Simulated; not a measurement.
# La6Sb2O6, r2SCAN: a self-consistent calculation at fixed positions

Program: an electronic-structure code (development build), plane waves with its own PAW datasets. The cell is a slab in vacuum. It was generated, and needn't be a real material.

## Input

Lengths are in Å, energies in eV and positions fractional. Keys for the starting density, mixing and convergence are left out.

```yaml
crystal:
  lattice:
    - [11.267613, 0.0, 0.0]
    - [-1.136153, -7.147303, 0.0]
    - [0.0, 0.0, 20.0566476]
  atoms:
    - { symbol: La, position: [0.585459, 0.726629, 0.52523097] }
    - { symbol: La, position: [0.476737, 0.168867, 0.47721144] }
    - { symbol: La, position: [0.143696, 0.250833, 0.52456573] }
    - { symbol: La, position: [0.926379, 0.560895, 0.46907352] }
    - { symbol: La, position: [0.829866, 0.096973, 0.42379964] }
    - { symbol: La, position: [0.244515, 0.782489, 0.55824845] }
    - { symbol: Sb, position: [0.317657, 0.540264, 0.43432942] }
    - { symbol: Sb, position: [0.706304, 0.322578, 0.57620036] }
    - { symbol: O, position: [0.561778, 0.928658, 0.44136088] }
    - { symbol: O, position: [0.489211, 0.929303, 0.57190704] }
    - { symbol: O, position: [0.210611, 0.017978, 0.4915619] }
    - { symbol: O, position: [0.83659, 0.831731, 0.52054082] }
    - { symbol: O, position: [0.999343, 0.287046, 0.43544339] }
    - { symbol: O, position: [0.04325, 0.576792, 0.56661517] }
kpoints:
  mp_grid: { grid: [2, 3, 1], shift: [0.5, 0.0, 0.0] }
magnetization:
  spin_polarized: false
scf:
  occupations: { method: fermi_dirac }
  lower_state_search: "off"
hamiltonian:
  pseudopotentials: { kind: paw }
  xc: r2scan
efield:
  axis: 3
  dipole_correction: true
  amplitude: -0.072
basis:
  ecutwfc: 500
```

## Result

- Free energy: -54009.6988 eV per cell, -3857.8356 eV per atom (its zero depends on the PAW datasets)
- Energy extrapolated to zero smearing: -54009.6371 eV per cell
- Valence electrons: 132
- k-points at the start of the run: 3
- Spin: not polarised

Electrons near each atom are the smooth valence density's integral over a sphere (radii in Å: La 1.40, Sb 1.40, O 0.95). The spheres may overlap, only waves up to 11 Å⁻¹ are summed, and the values aren't ionic charges.

| Atom | Electrons |
|---|---|
| La 1 | 8.26 |
| La 2 | 8.16 |
| La 3 | 8.34 |
| La 4 | 8.17 |
| La 5 | 8.18 |
| La 6 | 8.19 |
| Sb 7 | 13.12 |
| Sb 8 | 13.00 |
| O 9 | 5.64 |
| O 10 | 5.61 |
| O 11 | 5.73 |
| O 12 | 5.47 |
| O 13 | 5.70 |
| O 14 | 5.55 |

Long-wave Fourier components of the smooth valence density, as its integral over the cell times exp(-iG·r), in electrons:

| h k l | d, Å | Re | Im |
|---|---|---|---|
| 0 0 1 | 20.057 | -122 | 0.63 |
| 1 0 0 | 11.128 | -3.46 | -0.50 |
| 0 0 2 | 10.028 | 96.0 | -1.06 |
| 1 0 1 | 9.731 | -0.09 | -0.97 |
| 1 0 -1 | 9.731 | 6.09 | 3.56 |
| 1 0 2 | 7.450 | 3.58 | 0.33 |
| 1 0 -2 | 7.450 | -7.13 | -6.83 |
| 0 1 0 | 7.147 | -2.89 | -2.96 |
| 0 1 1 | 6.733 | -0.86 | 1.66 |
| 0 1 -1 | 6.733 | 5.08 | 2.46 |
| 0 0 3 | 6.686 | -60.8 | 1.08 |
| 1 -1 0 | 6.495 | -22.1 | 13.7 |
| 1 -1 1 | 6.179 | 31.8 | -18.7 |
| 1 -1 -1 | 6.179 | 6.04 | -4.95 |

This state isn't known to be the ground state.
